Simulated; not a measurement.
# P2Pd2Sr, a composed functional: a self-consistent calculation at fixed positions

Program: an electronic-structure code (development build), plane waves with its own PAW datasets. The cell is strained, with displaced atoms. It was generated, and needn't be a real material.

## Input

Lengths are in Å, energies in eV and positions fractional. Keys for the starting density, mixing and convergence are left out.

```yaml
crystal:
  lattice:
    - [0.048166, 4.272705, 0.006489]
    - [4.260776, 0.048166, 0.005905]
    - [2.147705, 2.153, -4.838761]
  atoms:
    - { symbol: P, position: [0.351954, 0.370358, 0.252799] }
    - { symbol: P, position: [0.577782, 0.583398, 0.788983] }
    - { symbol: Pd, position: [0.764372, 0.169841, 0.484705] }
    - { symbol: Pd, position: [0.278336, 0.769591, 0.464841] }
    - { symbol: Sr, position: [0.996936, 0.913397, 0.98738] }
kpoints:
  mp_grid: { grid: [3, 3, 3], shift: [0, 0, 0] }
magnetization:
  spin_polarized: false
scf:
  occupations: { method: fermi_dirac, width: 0.044 }
hamiltonian:
  pseudopotentials: { kind: paw }
  xc: { exchange: pbesol, correlation: pbesol, exx: { coeff: 0.303 } }
basis:
  ecutwfc: 420
```

## Result

The hybrid ran on the mesh above. Its free energy and density were then corrected to a 5×5×4 mesh, by adding the change that a PBEsol run showed between the two meshes.

- Free energy: -18873.0287 eV per cell, -3774.6057 eV per atom (its zero depends on the PAW datasets)
- Valence electrons: 56
- k-points at the start of the run: 14
- Spin: not polarised

Electrons near each atom are the smooth valence density's integral over a sphere (radii in Å: P 1.39, Pd 1.40, Sr 1.40). The spheres may overlap, only waves up to 11 Å⁻¹ are summed, and the values aren't ionic charges.

| Atom | Electrons |
|---|---|
| P 1 | 4.97 |
| P 2 | 4.71 |
| Pd 3 | 17.57 |
| Pd 4 | 17.58 |
| Sr 5 | 8.14 |

Long-wave Fourier components of the smooth valence density, as its integral over the cell times exp(-iG·r), in electrons:

| h k l | d, Å | Re | Im |
|---|---|---|---|
| 0 0 1 | 4.845 | -21.9 | -4.30 |
| 1 0 0 | 3.913 | 0.81 | -0.60 |
| 1 0 1 | 3.905 | 1.50 | 0.20 |
| 0 1 0 | 3.904 | 9.35 | 4.18 |
| 0 1 1 | 3.896 | -5.38 | 1.10 |
| 1 1 1 | 3.051 | -14.9 | -1.16 |
| 1 -1 0 | 2.983 | -13.9 | 5.15 |
| 1 1 0 | 2.587 | 22.8 | 3.23 |
| 1 0 -1 | 2.580 | 6.99 | -0.41 |
| 0 1 -1 | 2.577 | -3.03 | 1.80 |
| 1 1 2 | 2.577 | 21.4 | 9.72 |
| 1 0 2 | 2.573 | 6.63 | 0.88 |
| 0 1 2 | 2.570 | 7.54 | 4.08 |
| 1 -1 -1 | 2.540 | 20.6 | -11.2 |

This state isn't known to be the ground state.
